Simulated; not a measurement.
# Cr6Os2, r2SCAN: a self-consistent calculation at fixed positions

Program: an electronic-structure code (development build), plane waves with its own PAW datasets. The cell is strained, with displaced atoms. It was generated, and needn't be a real material.

## Input

Lengths are in Å, energies in eV and positions fractional. Keys for the starting density, mixing and convergence are left out.

```yaml
crystal:
  lattice:
    - [4.729712, 0.088646, -0.04471]
    - [0.088646, 4.669, -0.108936]
    - [-0.04471, -0.108936, 4.702898]
  atoms:
    - { symbol: Cr, position: [0.234856, 0.992262, 0.489058] }
    - { symbol: Cr, position: [0.500298, 0.7382, 0.99136] }
    - { symbol: Cr, position: [0.736009, 0.998976, 0.526767] }
    - { symbol: Cr, position: [0.44806, 0.293248, 0.991961] }
    - { symbol: Cr, position: [0.016087, 0.482151, 0.70682] }
    - { symbol: Cr, position: [0.061226, 0.512062, 0.235476] }
    - { symbol: Os, position: [0.001249, 0.072795, 0.03415] }
    - { symbol: Os, position: [0.506117, 0.534307, 0.493164] }
kpoints:
  mp_grid: { grid: [4, 4, 4], shift: [0.5, 0.5, 0.5] }
magnetization:
  spin_polarized: false
scf:
  occupations: { method: fermi_dirac }
  lower_state_search: "off"
hamiltonian:
  pseudopotentials: { kind: paw }
  xc: r2scan
basis:
  ecutwfc: 500
```

## Result

- Free energy: -43087.5792 eV per cell, -5385.9474 eV per atom (its zero depends on the PAW datasets)
- Energy extrapolated to zero smearing: -43087.4507 eV per cell
- Valence electrons: 116
- k-points at the start of the run: 32
- Spin: not polarised

Electrons near each atom are the smooth valence density's integral over a sphere (radii in Å: Cr 1.40, Os 1.40). The spheres may overlap, only waves up to 11 Å⁻¹ are summed, and the values aren't ionic charges.

| Atom | Electrons |
|---|---|
| Cr 1 | 13.94 |
| Cr 2 | 13.91 |
| Cr 3 | 13.77 |
| Cr 4 | 14.18 |
| Cr 5 | 13.90 |
| Cr 6 | 14.30 |
| Os 7 | 15.22 |
| Os 8 | 15.29 |

Long-wave Fourier components of the smooth valence density, as the integral over the cell of the density times exp(-iG·r), in electrons:

| h k l | d, Å | Re | Im |
|---|---|---|---|
| 1 0 0 | 4.727 | -0.20 | -8.98 |
| 0 0 1 | 4.699 | -2.20 | -1.20 |
| 0 1 0 | 4.663 | -4.94 | -2.25 |
| 0 1 -1 | 3.388 | -3.90 | -6.16 |
| 1 1 0 | 3.383 | 0.42 | -2.67 |
| 1 0 -1 | 3.362 | 3.45 | -1.04 |
| 1 0 1 | 3.303 | -6.63 | -6.22 |
| 1 -1 0 | 3.260 | 5.49 | 12.9 |
| 0 1 1 | 3.236 | -2.19 | -6.51 |
| 1 1 -1 | 2.807 | -0.45 | 1.67 |
| 1 -1 1 | 2.704 | 6.16 | 1.67 |
| 1 1 1 | 2.687 | 1.70 | -3.75 |
| 1 -1 -1 | 2.654 | 7.01 | 4.94 |
| 2 0 0 | 2.363 | 25.4 | -5.75 |

This state isn't known to be the ground state. Spin polarisation was switched off, and a magnetic state may lie much lower.
